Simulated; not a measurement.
# In4Zr4Sn4, a composed functional: a self-consistent calculation at fixed positions

Program: an electronic-structure code (development build), plane waves with its own PAW datasets. The cell is a known structure type with other elements put in, then strained and with its atoms displaced. It was generated, and needn't be a real material.

## Input

Lengths are in Å, energies in eV and positions fractional. Keys for the starting density, mixing and convergence are left out.

```yaml
crystal:
  lattice:
    - [4.464986, 0.021852, -0.014601]
    - [-2.213569, 3.814987, -0.001094]
    - [-0.059869, -0.039744, 18.224745]
  atoms:
    - { symbol: In, position: [0.339159, 0.658306, 0.163203] }
    - { symbol: In, position: [0.689751, 0.350471, 0.66055] }
    - { symbol: In, position: [0.342152, 0.666433, 0.337659] }
    - { symbol: In, position: [0.663957, 0.330095, 0.840534] }
    - { symbol: Zr, position: [0.995448, 0.993227, 0.998585] }
    - { symbol: Zr, position: [0.994753, 0.000996, 0.500642] }
    - { symbol: Sn, position: [0.335861, 0.658671, 0.615052] }
    - { symbol: Sn, position: [0.673177, 0.346338, 0.117869] }
    - { symbol: Sn, position: [0.344935, 0.669063, 0.8851] }
    - { symbol: Sn, position: [0.665814, 0.334701, 0.383231] }
    - { symbol: Zr, position: [0.006619, 0.005756, 0.250213] }
    - { symbol: Zr, position: [0.002136, 0.005337, 0.751001] }
kpoints:
  mp_grid: { grid: [5, 5, 1], shift: [0.5, 0.0, 0.0] }
magnetization:
  spin_polarized: false
scf:
  occupations: { method: gaussian, width: 0.0121 }
  lower_state_search: "off"
hamiltonian:
  pseudopotentials: { kind: paw }
  xc: { exchange: r2scan, correlation: pbe }
basis:
  ecutwfc: 500
```

## Result

- Free energy: -63373.0035 eV per cell, -5281.0836 eV per atom (its zero depends on the PAW datasets)
- Energy extrapolated to zero smearing: -63373.0035 eV per cell
- Valence electrons: 156
- k-points at the start of the run: 13
- Spin: not polarised

Electrons near each atom are the smooth valence density's integral over a sphere (radii in Å: In 1.40, Zr 1.40, Sn 1.40). The spheres may overlap, only waves up to 11 Å⁻¹ are summed, and the values aren't ionic charges.

| Atom | Electrons |
|---|---|
| In 1 | 11.75 |
| In 2 | 11.73 |
| In 3 | 11.74 |
| In 4 | 11.73 |
| Zr 5 | 9.69 |
| Zr 6 | 9.69 |
| Sn 7 | 12.39 |
| Sn 8 | 12.38 |
| Sn 9 | 12.39 |
| Sn 10 | 12.38 |
| Zr 11 | 9.94 |
| Zr 12 | 9.91 |

Long-wave Fourier components of the smooth valence density, as its integral over the cell times exp(-iG·r), in electrons:

| h k l | d, Å | Re | Im |
|---|---|---|---|
| 0 0 1 | 18.224 | 0.02 | -0.38 |
| 0 0 2 | 9.112 | -15.6 | 0.39 |
| 0 0 3 | 6.075 | -0.30 | 2.16 |
| 0 0 4 | 4.556 | -32.4 | 0.54 |
| 1 0 0 | 3.873 | -8.23 | 1.64 |
| 1 -1 0 | 3.840 | -5.74 | 1.45 |
| 0 1 0 | 3.826 | -10.3 | 0.22 |
| 1 0 -1 | 3.794 | 3.92 | -1.10 |
| 1 0 1 | 3.782 | -5.18 | 1.08 |
| 1 -1 -1 | 3.760 | -3.27 | 0.03 |
| 1 -1 1 | 3.755 | 4.15 | -1.18 |
| 0 1 -1 | 3.747 | -3.59 | 0.00 |
| 0 1 1 | 3.741 | 4.23 | 0.79 |
| 0 0 5 | 3.645 | 0.26 | 1.14 |

This state isn't known to be the ground state.
